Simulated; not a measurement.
# Cu2Re4, a composed functional: a self-consistent calculation at fixed positions

Program: an electronic-structure code (development build), plane waves with its own PAW datasets. The cell is a known structure type with other elements put in, at an estimated volume. It was generated, and needn't be a real material.

## Input

Lengths are in Å, energies in eV and positions fractional. Keys for the starting density, mixing and convergence are left out.

```yaml
crystal:
  lattice:
    - [0.0, 0.0, 4.78662]
    - [2.977284, -2.977284, 2.39331]
    - [2.977284, 2.977284, -2.39331]
  atoms:
    - { symbol: Cu, position: [0.25, 0.0, 0.0] }
    - { symbol: Cu, position: [0.75, 0.0, 0.0] }
    - { symbol: Re, position: [0.6581, 0.5, 0.8162] }
    - { symbol: Re, position: [0.1581, 0.1838, 0.5] }
    - { symbol: Re, position: [0.3419, 0.5, 0.1838] }
    - { symbol: Re, position: [0.8419, 0.8162, 0.5] }
kpoints:
  mp_grid: { grid: [3, 3, 3], shift: [0, 0, 0] }
magnetization:
  spin_polarized: false
scf:
  occupations: { method: fermi_dirac }
hamiltonian:
  pseudopotentials: { kind: paw }
  xc:
    exchange: pbe
    correlation: pbe
    exx: { coeff: 0.488, omega: 0.215 }
basis:
  ecutwfc: 420
```

## Result

The hybrid ran on the mesh above. Its free energy and density were then corrected to a 5×4×4 mesh, by adding the change that a PBE run showed between the two meshes.

- Free energy: -56723.9377 eV per cell, -9453.9896 eV per atom (its zero depends on the PAW datasets)
- Valence electrons: 98
- k-points at the start of the run: 6
- Spin: not polarised

Electrons near each atom are the smooth valence density's integral over a sphere (radii in Å: Cu 1.40, Re 1.40). The spheres may overlap, only waves up to 11 Å⁻¹ are summed, and the values aren't ionic charges.

| Atom | Electrons |
|---|---|
| Cu 1 | 19.67 |
| Cu 2 | 19.67 |
| Re 3 | 13.60 |
| Re 4 | 13.60 |
| Re 5 | 13.60 |
| Re 6 | 13.60 |

Long-wave Fourier components of the smooth valence density, as its integral over the cell times exp(-iG·r), in electrons:

| h k l | d, Å | Re | Im |
|---|---|---|---|
| 0 0 1 | 4.210 | 20.0 | 0.00 |
| 0 1 0 | 4.210 | 20.0 | 0.00 |
| 0 1 1 | 2.977 | 16.2 | 0.00 |
| 0 1 -1 | 2.977 | 16.2 | 0.00 |
| 2 1 -1 | 2.393 | -1.91 | 0.00 |
| 1 0 1 | 2.327 | -17.7 | 0.00 |
| 1 0 -2 | 2.327 | 17.7 | 0.00 |
| 1 1 1 | 2.327 | 17.7 | 0.00 |
| 1 1 -2 | 2.327 | -17.7 | 0.00 |
| 1 2 0 | 2.327 | -17.7 | 0.00 |
| 1 2 -1 | 2.327 | 17.7 | 0.00 |
| 1 -1 0 | 2.327 | 17.7 | 0.00 |
| 1 -1 -1 | 2.327 | -17.7 | 0.00 |
| 0 0 2 | 2.105 | 27.2 | 0.00 |

This state isn't known to be the ground state.
